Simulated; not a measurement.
# P2Cu2Hf2, PBE: a self-consistent calculation at fixed positions

Program: an electronic-structure code (development build), plane waves with its own PAW datasets. The cell is disordered. It was generated, and needn't be a real material.

## Input

Lengths are in Å, energies in eV and positions fractional. Keys for the starting density, mixing and convergence are left out.

```yaml
crystal:
  lattice:
    - [5.702572, 0.28906, 0.107925]
    - [0.08792, 5.404144, -0.225541]
    - [0.501245, 0.307295, 5.134685]
  atoms:
    - { symbol: P, position: [0.938298, 0.250911, 0.438075] }
    - { symbol: P, position: [0.285011, 0.919905, 0.414873] }
    - { symbol: Cu, position: [0.435586, 0.370442, 0.488538] }
    - { symbol: Cu, position: [0.707066, 0.287252, 0.989772] }
    - { symbol: Hf, position: [0.724633, 0.794531, 0.669486] }
    - { symbol: Hf, position: [0.170475, 0.572467, 0.016768] }
kpoints:
  mp_grid: { grid: [3, 4, 4], shift: [0.5, 0.5, 0.5] }
magnetization:
  spin_polarized: false
scf:
  occupations: { method: fermi_dirac }
  lower_state_search: "off"
hamiltonian:
  pseudopotentials: { kind: paw }
  xc: pbe
basis:
  ecutwfc: 420
```

## Result

- Free energy: -46200.2110 eV per cell, -7700.0352 eV per atom (its zero depends on the PAW datasets)
- Energy extrapolated to zero smearing: -46200.1199 eV per cell
- Valence electrons: 100
- k-points at the start of the run: 24
- Spin: not polarised

Electrons near each atom are the smooth valence density's integral over a sphere (radii in Å: P 1.39, Cu 1.40, Hf 1.40). The spheres may overlap, only waves up to 11 Å⁻¹ are summed, and the values aren't ionic charges.

| Atom | Electrons |
|---|---|
| P 1 | 4.16 |
| P 2 | 4.15 |
| Cu 3 | 18.14 |
| Cu 4 | 18.09 |
| Hf 5 | 23.53 |
| Hf 6 | 23.53 |

Long-wave Fourier components of the smooth valence density, as its integral over the cell times exp(-iG·r), in electrons:

| h k l | d, Å | Re | Im |
|---|---|---|---|
| 1 0 0 | 5.659 | -10.8 | 10.2 |
| 0 1 0 | 5.397 | -26.7 | 0.02 |
| 0 0 1 | 5.131 | 5.00 | 13.7 |
| 1 0 1 | 4.045 | -1.94 | -7.54 |
| 1 1 0 | 4.037 | 2.77 | 33.0 |
| 1 -1 0 | 3.786 | -0.31 | 6.04 |
| 0 1 1 | 3.741 | -30.4 | 2.81 |
| 0 1 -1 | 3.697 | 0.94 | -9.03 |
| 1 0 -1 | 3.597 | 39.7 | 0.00 |
| 1 1 1 | 3.326 | 15.8 | -8.79 |
| 1 -1 1 | 3.155 | -52.3 | 19.5 |
| 1 1 -1 | 3.039 | 16.6 | 20.9 |
| 1 -1 -1 | 2.949 | -40.3 | -9.51 |
| 2 0 0 | 2.829 | -27.2 | -14.3 |

This state isn't known to be the ground state.
